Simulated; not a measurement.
# Rh2Sn, r2SCAN: a self-consistent calculation at fixed positions

Program: an electronic-structure code (development build), plane waves with its own PAW datasets. The cell is a crystal's, with a point defect. It was generated, and needn't be a real material.

## Input

Lengths are in Å, energies in eV and positions fractional. Keys for the starting density, mixing and convergence are left out.

```yaml
crystal:
  lattice:
    - [0.099355, 3.230989, 3.137022]
    - [3.137096, -0.043442, 3.279819]
    - [3.006953, 3.243642, 0.086702]
  atoms:
    - { symbol: Rh, position: [0.251961, 0.241719, 0.271844] }
    - { symbol: Rh, position: [0.726605, 0.76356, 0.755114] }
    - { symbol: Sn, position: [0.494528, 0.447106, 0.480186] }
kpoints:
  mp_grid: { grid: [5, 5, 5], shift: [0.0, 0.0, 0.5] }
magnetization:
  spin_polarized: false
scf:
  occupations: { method: gaussian, width: 0.0488 }
  lower_state_search: "off"
hamiltonian:
  pseudopotentials: { kind: paw }
  xc: r2scan
basis:
  ecutwfc: 500
```

## Result

- Free energy: -18868.6284 eV per cell, -6289.5428 eV per atom (its zero depends on the PAW datasets)
- Energy extrapolated to zero smearing: -18868.6265 eV per cell
- Valence electrons: 48
- k-points at the start of the run: 63
- Spin: not polarised

Electrons near each atom are the smooth valence density's integral over a sphere (radii in Å: Rh 1.40, Sn 1.40). The spheres may overlap, only waves up to 11 Å⁻¹ are summed, and the values aren't ionic charges.

| Atom | Electrons |
|---|---|
| Rh 1 | 16.15 |
| Rh 2 | 16.12 |
| Sn 3 | 12.50 |

Long-wave Fourier components of the smooth valence density, as the integral over the cell of the density times exp(-iG·r), in electrons:

| h k l | d, Å | Re | Im |
|---|---|---|---|
| 0 1 0 | 3.755 | -7.35 | -3.16 |
| 1 1 1 | 3.689 | -6.75 | -4.52 |
| 0 0 1 | 3.544 | -10.4 | -1.04 |
| 1 0 0 | 3.528 | -11.1 | -0.44 |
| 1 0 1 | 3.259 | -14.1 | 1.80 |
| 1 1 0 | 3.158 | -14.4 | 1.96 |
| 0 1 1 | 3.016 | -14.0 | 5.85 |
| 0 1 -1 | 2.287 | 22.1 | 2.37 |
| 1 2 1 | 2.267 | 20.1 | 3.66 |
| 2 1 1 | 2.249 | 20.9 | 3.55 |
| 1 -1 0 | 2.223 | 21.1 | -0.47 |
| 1 1 2 | 2.204 | 20.0 | 1.60 |
| 1 0 -1 | 2.105 | 19.9 | 1.68 |
| 1 -1 1 | 1.974 | -7.58 | 0.84 |

This state isn't known to be the ground state.
